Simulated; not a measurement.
# Lu2P2O8, PBE: a self-consistent calculation at fixed positions

Program: an electronic-structure code (development build), plane waves with its own PAW datasets. The cell is disordered. It was generated, and needn't be a real material.

## Input

Lengths are in Å, energies in eV and positions fractional. Keys for the starting density, mixing and convergence are left out.

```yaml
crystal:
  lattice:
    - [5.749482, -1.433105, -0.531456]
    - [-0.070699, 5.637091, 0.064036]
    - [-0.824719, 0.961184, 4.674882]
  atoms:
    - { symbol: Lu, position: [0.567846, 0.071365, 0.026605] }
    - { symbol: Lu, position: [0.051879, 0.756531, 0.603918] }
    - { symbol: P, position: [0.354231, 0.212082, 0.412818] }
    - { symbol: P, position: [0.606311, 0.55211, 0.207781] }
    - { symbol: O, position: [0.685091, 0.5395, 0.821856] }
    - { symbol: O, position: [0.070912, 0.189483, 0.019135] }
    - { symbol: O, position: [0.922318, 0.369059, 0.333315] }
    - { symbol: O, position: [0.580399, 0.755413, 0.50783] }
    - { symbol: O, position: [0.865801, 0.816336, 0.000103] }
    - { symbol: O, position: [0.194742, 0.571969, 0.248421] }
    - { symbol: O, position: [0.368368, 0.495782, 0.636628] }
    - { symbol: O, position: [0.759706, 0.147781, 0.573434] }
kpoints:
  mp_grid: { grid: [3, 4, 4], shift: [0.5, 0.0, 0.5] }
magnetization:
  spin_polarized: false
scf:
  occupations: { method: fermi_dirac }
  lower_state_search: "off"
hamiltonian:
  pseudopotentials: { kind: paw }
  xc: pbe
basis:
  ecutwfc: 420
```

## Result

- Free energy: -35494.7554 eV per cell, -2957.8963 eV per atom (its zero depends on the PAW datasets)
- Energy extrapolated to zero smearing: -35494.6559 eV per cell
- Valence electrons: 108
- k-points at the start of the run: 24
- Spin: not polarised

Electrons near each atom are the smooth valence density's integral over a sphere (radii in Å: Lu 1.40, P 1.39, O 0.95). The spheres may overlap, only waves up to 11 Å⁻¹ are summed, and the values aren't ionic charges.

| Atom | Electrons |
|---|---|
| Lu 1 | 22.68 |
| Lu 2 | 22.56 |
| P 3 | 4.47 |
| P 4 | 4.55 |
| O 5 | 5.49 |
| O 6 | 5.34 |
| O 7 | 5.39 |
| O 8 | 5.47 |
| O 9 | 5.42 |
| O 10 | 5.41 |
| O 11 | 5.44 |
| O 12 | 5.39 |

Long-wave Fourier components of the smooth valence density, as its integral over the cell times exp(-iG·r), in electrons:

| h k l | d, Å | Re | Im |
|---|---|---|---|
| 1 0 0 | 5.558 | 0.82 | 9.70 |
| 0 1 0 | 5.394 | 6.32 | 10.4 |
| 0 0 1 | 4.572 | -0.90 | 5.26 |
| 1 -1 0 | 4.340 | -16.1 | -8.20 |
| 1 0 -1 | 4.088 | -19.4 | 6.38 |
| 1 -1 -1 | 3.817 | -18.1 | -2.09 |
| 0 1 1 | 3.772 | 4.61 | -20.0 |
| 1 1 0 | 3.527 | -3.77 | 27.8 |
| 0 1 -1 | 3.259 | 31.0 | -18.9 |
| 1 0 1 | 3.153 | -19.4 | 16.7 |
| 1 1 -1 | 2.890 | -10.3 | -11.2 |
| 2 0 0 | 2.779 | 19.9 | -22.5 |
| 2 -1 -1 | 2.755 | 26.5 | 22.0 |
| 1 -1 1 | 2.740 | 8.37 | 11.8 |

This state isn't known to be the ground state.
